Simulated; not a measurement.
# YPd2Si2, r2SCAN with spin-orbit coupling: a self-consistent calculation at fixed positions

Program: an electronic-structure code (development build), plane waves with its own PAW datasets. The cell is strained, with displaced atoms. It was generated, and needn't be a real material.

## Input

Lengths are in Å, energies in eV and positions fractional. Keys for the starting density, mixing and convergence are left out.

```yaml
crystal:
  lattice:
    - [0.041865, 4.067556, -0.118132]
    - [4.08431, 0.041865, 0.123667]
    - [1.915556, 2.195638, -4.875432]
  atoms:
    - { symbol: "Y", position: [0.044218, 0.899678, 0.031901] }
    - { symbol: Pd, position: [0.76075, 0.336519, 0.466382], spin: 1, spin_axis: [0.33726, 0.38657, -0.85838] }
    - { symbol: Pd, position: [0.173472, 0.758503, 0.467122], spin: 1, spin_axis: [0.33726, 0.38657, -0.85838] }
    - { symbol: Si, position: [0.355051, 0.300322, 0.285042] }
    - { symbol: Si, position: [0.568559, 0.606647, 0.776353] }
kpoints:
  mp_grid: { grid: [5, 5, 4], shift: [0.0, 0.0, 0.0] }
magnetization:
  noncollinear: true
  spin_orbit: true
scf:
  occupations: { method: fermi_dirac, width: 0.0539 }
hamiltonian:
  pseudopotentials: { kind: paw_fr }
  xc: r2scan
basis:
  ecutwfc: 500
```

## Result

- Free energy: -19091.2713 eV per cell, -3818.2543 eV per atom (its zero depends on the PAW datasets)
- Energy extrapolated to zero smearing: -19091.2601 eV per cell
- Valence electrons: 55
- k-points at the start of the run: 100
- Spin: spinor wavefunctions, with every site's spin moment under 0.01 μB

Electrons near each atom are the smooth valence density's integral over a sphere (radii in Å: Y 1.40, Pd 1.40, Si 1.40). The spheres may overlap, only waves up to 11 Å⁻¹ are summed, and the values aren't ionic charges.

| Atom | Electrons |
|---|---|
| Y 1 | 9.09 |
| Pd 2 | 18.02 |
| Pd 3 | 18.03 |
| Si 4 | 4.39 |
| Si 5 | 3.86 |

Long-wave Fourier components of the smooth valence density, as its integral over the cell times exp(-iG·r), in electrons:

| h k l | d, Å | Re | Im |
|---|---|---|---|
| 0 0 1 | 4.865 | -21.9 | -7.86 |
| 0 1 0 | 3.846 | -2.99 | 5.39 |
| 1 0 1 | 3.829 | -3.03 | -6.26 |
| 0 1 1 | 3.681 | 9.46 | 1.87 |
| 1 0 0 | 3.672 | 10.6 | -0.98 |
| 1 1 1 | 2.912 | -12.7 | -0.83 |
| 1 -1 0 | 2.845 | -14.8 | -14.8 |
| 0 1 -1 | 2.618 | 8.36 | 1.36 |
| 1 0 2 | 2.611 | 8.95 | 0.27 |
| 1 -1 1 | 2.551 | 16.6 | 9.53 |
| 1 1 0 | 2.500 | 20.8 | -0.22 |
| 1 1 2 | 2.497 | 20.3 | 5.26 |
| 0 1 2 | 2.466 | -0.10 | 0.32 |
| 1 0 -1 | 2.465 | -0.73 | -0.03 |

This state isn't known to be the ground state.
